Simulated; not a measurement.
# Mg7F16, PBE: a self-consistent calculation at fixed positions

Program: an electronic-structure code (development build), plane waves with its own PAW datasets. The cell is a crystal's, with a point defect. It was generated, and needn't be a real material.

## Input

Lengths are in Å, energies in eV and positions fractional. Keys for the starting density, mixing and convergence are left out.

```yaml
crystal:
  lattice:
    - [4.64359221, 4.64359221, 0.0]
    - [-4.64359221, 4.64359221, 0.0]
    - [0.0, 0.0, 6.12954172]
  atoms:
    - { symbol: Mg, position: [0.0, 0.0, 0.5] }
    - { symbol: Mg, position: [0.5, 0.5, 0.0] }
    - { symbol: Mg, position: [0.5, 0.5, 0.5] }
    - { symbol: Mg, position: [0.5, 0.0, 0.25] }
    - { symbol: Mg, position: [0.5, 0.0, 0.75] }
    - { symbol: Mg, position: [0.0, 0.5, 0.25] }
    - { symbol: Mg, position: [0.0, 0.5, 0.75] }
    - { symbol: F, position: [0.304, 0.0, 0.0], spin: 0.3333 }
    - { symbol: F, position: [0.304, 0.0, 0.5] }
    - { symbol: F, position: [0.804, 0.5, 0.0] }
    - { symbol: F, position: [0.804, 0.5, 0.5] }
    - { symbol: F, position: [0.696, 0.0, 0.0], spin: 0.3333 }
    - { symbol: F, position: [0.696, 0.0, 0.5] }
    - { symbol: F, position: [0.196, 0.5, 0.0] }
    - { symbol: F, position: [0.196, 0.5, 0.5] }
    - { symbol: F, position: [0.5, 0.696, 0.25] }
    - { symbol: F, position: [0.5, 0.696, 0.75] }
    - { symbol: F, position: [0.0, 0.196, 0.25], spin: 0.3333 }
    - { symbol: F, position: [0.0, 0.196, 0.75], spin: 0.3333 }
    - { symbol: F, position: [0.5, 0.304, 0.25] }
    - { symbol: F, position: [0.5, 0.304, 0.75] }
    - { symbol: F, position: [0.0, 0.804, 0.25], spin: 0.3333 }
    - { symbol: F, position: [0.0, 0.804, 0.75], spin: 0.3333 }
kpoints:
  mp_grid: { grid: [3, 3, 3], shift: [0.5, 0.5, 0.0] }
magnetization:
  spin_polarized: true
scf:
  occupations: { method: fermi_dirac, width: 0.0242 }
hamiltonian:
  pseudopotentials: { kind: paw }
  xc: pbe
basis:
  ecutwfc: 420
```

## Result

- Free energy: -26427.5482 eV per cell, -1149.0238 eV per atom (its zero depends on the PAW datasets)
- Energy extrapolated to zero smearing: -26427.5340 eV per cell
- Valence electrons: 182
- k-points at the start of the run: 8
- Spin: collinear
- Total spin moment of the cell: about 2.1 μB

Electrons near each atom are the smooth valence density's integral over a sphere (radii in Å: Mg 1.40, F 0.96). The spheres may overlap, only waves up to 11 Å⁻¹ are summed, and the values aren't ionic charges. The spin moments are the program's own, from other spheres that don't overlap.

| Atom | Electrons | Spin moment, μB |
|---|---|---|
| Mg 1 | 9.79 | 0.00 |
| Mg 2 | 9.82 | 0.00 |
| Mg 3 | 9.82 | 0.00 |
| Mg 4 | 9.81 | 0.00 |
| Mg 5 | 9.81 | 0.00 |
| Mg 6 | 9.82 | 0.00 |
| Mg 7 | 9.82 | 0.00 |
| F 8 | 6.60 | 0.30 |
| F 9 | 6.77 | 0.03 |
| F 10 | 6.76 | 0.04 |
| F 11 | 6.76 | 0.04 |
| F 12 | 6.60 | 0.30 |
| F 13 | 6.77 | 0.03 |
| F 14 | 6.76 | 0.04 |
| F 15 | 6.76 | 0.04 |
| F 16 | 6.77 | 0.01 |
| F 17 | 6.77 | 0.01 |
| F 18 | 6.62 | 0.26 |
| F 19 | 6.62 | 0.26 |
| F 20 | 6.77 | 0.01 |
| F 21 | 6.77 | 0.01 |
| F 22 | 6.62 | 0.26 |
| F 23 | 6.62 | 0.26 |

Long-wave Fourier components of the smooth valence density, as its integral over the cell times exp(-iG·r), in electrons:

| h k l | d, Å | Re | Im |
|---|---|---|---|
| 0 1 0 | 6.567 | -8.92 | 0.00 |
| 1 0 0 | 6.567 | -8.88 | 0.00 |
| 0 0 1 | 6.130 | -8.74 | 0.00 |
| 1 1 0 | 4.644 | -8.18 | 0.00 |
| 1 -1 0 | 4.644 | -8.18 | 0.00 |
| 0 1 1 | 4.481 | -8.20 | 0.00 |
| 0 1 -1 | 4.481 | -8.20 | 0.00 |
| 1 0 1 | 4.481 | -8.03 | 0.00 |
| 1 0 -1 | 4.481 | -8.03 | 0.00 |
| 1 1 1 | 3.701 | -7.59 | 0.00 |
| 1 1 -1 | 3.701 | -7.59 | 0.00 |
| 1 -1 1 | 3.701 | -7.59 | 0.00 |
| 1 -1 -1 | 3.701 | -7.59 | 0.00 |
| 0 2 0 | 3.284 | 61.4 | 0.00 |

This state isn't known to be the ground state.
